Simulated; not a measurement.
# KLuS2, a composed functional: a self-consistent calculation at fixed positions

Program: an electronic-structure code (development build), plane waves with its own PAW datasets. The cell is a known structure type with other elements put in, then strained and with its atoms displaced. It was generated, and needn't be a real material.

## Input

Lengths are in Å, energies in eV and positions fractional. Keys for the starting density, mixing and convergence are left out.

```yaml
crystal:
  lattice:
    - [2.10949, 3.523042, -0.025434]
    - [-2.025406, 3.474496, -0.006377]
    - [-2.088215, 1.108459, 7.325242]
  atoms:
    - { symbol: K, position: [0.040046, 0.948575, 0.989245] }
    - { symbol: Lu, position: [0.432881, 0.08613, 0.497776] }
    - { symbol: S, position: [0.225961, 0.525837, 0.69042] }
    - { symbol: S, position: [0.756228, 0.455849, 0.33025] }
kpoints:
  mp_grid: { grid: [3, 3, 2], shift: [0, 0, 0] }
magnetization:
  spin_polarized: false
scf:
  occupations: { method: gaussian, width: 0.0396 }
hamiltonian:
  pseudopotentials: { kind: paw }
  xc: { exchange: pbesol, correlation: pbesol, exx: { coeff: 0.158 } }
basis:
  ecutwfc: 420
```

## Result

The hybrid ran on the mesh above. Its free energy and density were then corrected to a 5×5×3 mesh, by adding the change that a PBEsol run showed between the two meshes.

- Free energy: -17936.2109 eV per cell, -4484.0527 eV per atom (its zero depends on the PAW datasets)
- Valence electrons: 46
- k-points at the start of the run: 10
- Spin: not polarised

Electrons near each atom are the smooth valence density's integral over a sphere (radii in Å: K 1.40, Lu 1.40, S 1.32). The spheres may overlap, only waves up to 11 Å⁻¹ are summed, and the values aren't ionic charges.

| Atom | Electrons |
|---|---|
| K 1 | 7.83 |
| Lu 2 | 22.92 |
| S 3 | 5.42 |
| S 4 | 5.44 |

Long-wave Fourier components of the smooth valence density, as its integral over the cell times exp(-iG·r), in electrons:

| h k l | d, Å | Re | Im |
|---|---|---|---|
| 0 0 1 | 7.321 | -19.7 | 0.53 |
| 0 0 2 | 3.660 | 20.2 | 1.92 |
| 1 0 0 | 3.542 | -10.8 | -9.05 |
| 0 1 1 | 3.480 | -9.22 | 11.5 |
| 1 1 0 | 3.459 | -11.8 | 2.71 |
| 1 0 -1 | 3.431 | 16.0 | 4.80 |
| 0 1 0 | 3.351 | 14.6 | -8.03 |
| 1 1 1 | 3.324 | 17.4 | -1.46 |
| 1 0 1 | 2.991 | 25.1 | 6.25 |
| 0 1 2 | 2.969 | 23.5 | -6.44 |
| 1 1 -1 | 2.962 | 26.3 | -1.43 |
| 1 0 -2 | 2.800 | -7.57 | -7.53 |
| 0 1 -1 | 2.744 | -6.63 | 10.2 |
| 1 1 2 | 2.724 | -8.61 | 2.39 |

This state isn't known to be the ground state.
